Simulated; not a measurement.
# Ta4Ge4Er4, r2SCAN: a self-consistent calculation at fixed positions

Program: an electronic-structure code (development build), plane waves with its own PAW datasets. The cell is a known structure type with other elements put in, then strained and with its atoms displaced. It was generated, and needn't be a real material.

## Input

Lengths are in Å, energies in eV and positions fractional. Keys for the starting density, mixing and convergence are left out.

```yaml
crystal:
  lattice:
    - [7.097865, 0.153487, -0.08969]
    - [0.089708, 4.18202, 0.006383]
    - [-0.10398, 0.012662, 8.204243]
  atoms:
    - { symbol: Ta, position: [0.186242, 0.209049, 0.035899] }
    - { symbol: Ta, position: [0.371728, 0.801022, 0.563399] }
    - { symbol: Ta, position: [0.594412, 0.2379, 0.447866] }
    - { symbol: Ta, position: [0.906291, 0.765069, 0.963614] }
    - { symbol: Ge, position: [0.283237, 0.216079, 0.399423] }
    - { symbol: Ge, position: [0.276474, 0.720489, 0.862887] }
    - { symbol: Ge, position: [0.783496, 0.234693, 0.124584] }
    - { symbol: Ge, position: [0.744158, 0.769598, 0.618696] }
    - { symbol: Er, position: [0.013713, 0.210125, 0.673092] }
    - { symbol: Er, position: [0.489308, 0.720184, 0.191425] }
    - { symbol: Er, position: [0.520111, 0.283482, 0.802576] }
    - { symbol: Er, position: [0.9505, 0.730734, 0.315612] }
kpoints:
  mp_grid: { grid: [3, 4, 3], shift: [0.0, 0.0, 0.5] }
magnetization:
  spin_polarized: false
scf:
  occupations: { method: fermi_dirac }
  lower_state_search: standard
hamiltonian:
  pseudopotentials: { kind: paw }
  xc: r2scan
basis:
  ecutwfc: 500
```

## Result

- Free energy: -105376.0634 eV per cell, -8781.3386 eV per atom (its zero depends on the PAW datasets)
- Energy extrapolated to zero smearing: -105375.2848 eV per cell
- Valence electrons: 196
- k-points at the start of the run: 19
- Spin: not polarised

Electrons near each atom are the smooth valence density's integral over a sphere (radii in Å: Ta 1.40, Ge 1.40, Er 1.40). The spheres may overlap, only waves up to 11 Å⁻¹ are summed, and the values aren't ionic charges.

| Atom | Electrons |
|---|---|
| Ta 1 | 11.18 |
| Ta 2 | 11.58 |
| Ta 3 | 11.56 |
| Ta 4 | 11.20 |
| Ge 5 | 13.81 |
| Ge 6 | 13.54 |
| Ge 7 | 13.29 |
| Ge 8 | 13.34 |
| Er 9 | 20.07 |
| Er 10 | 20.10 |
| Er 11 | 20.24 |
| Er 12 | 20.08 |

Long-wave Fourier components of the smooth valence density, as its integral over the cell times exp(-iG·r), in electrons:

| h k l | d, Å | Re | Im |
|---|---|---|---|
| 0 0 1 | 8.202 | -5.20 | 2.34 |
| 1 0 0 | 7.091 | -6.90 | -0.24 |
| 1 0 -1 | 5.433 | -5.70 | -1.13 |
| 1 0 1 | 5.298 | 7.98 | -3.35 |
| 0 1 0 | 4.179 | 4.91 | 0.34 |
| 0 0 2 | 4.101 | -15.9 | -4.09 |
| 0 1 1 | 3.729 | 13.8 | 4.99 |
| 0 1 -1 | 3.718 | -27.7 | -0.69 |
| 1 1 0 | 3.670 | 2.89 | 0.34 |
| 1 0 -2 | 3.590 | -18.9 | -1.93 |
| 2 0 0 | 3.546 | 20.6 | 18.4 |
| 1 -1 0 | 3.534 | 12.4 | -4.24 |
| 1 0 2 | 3.512 | 27.1 | -12.3 |
| 1 1 -1 | 3.362 | 19.6 | -8.48 |

This state isn't known to be the ground state.
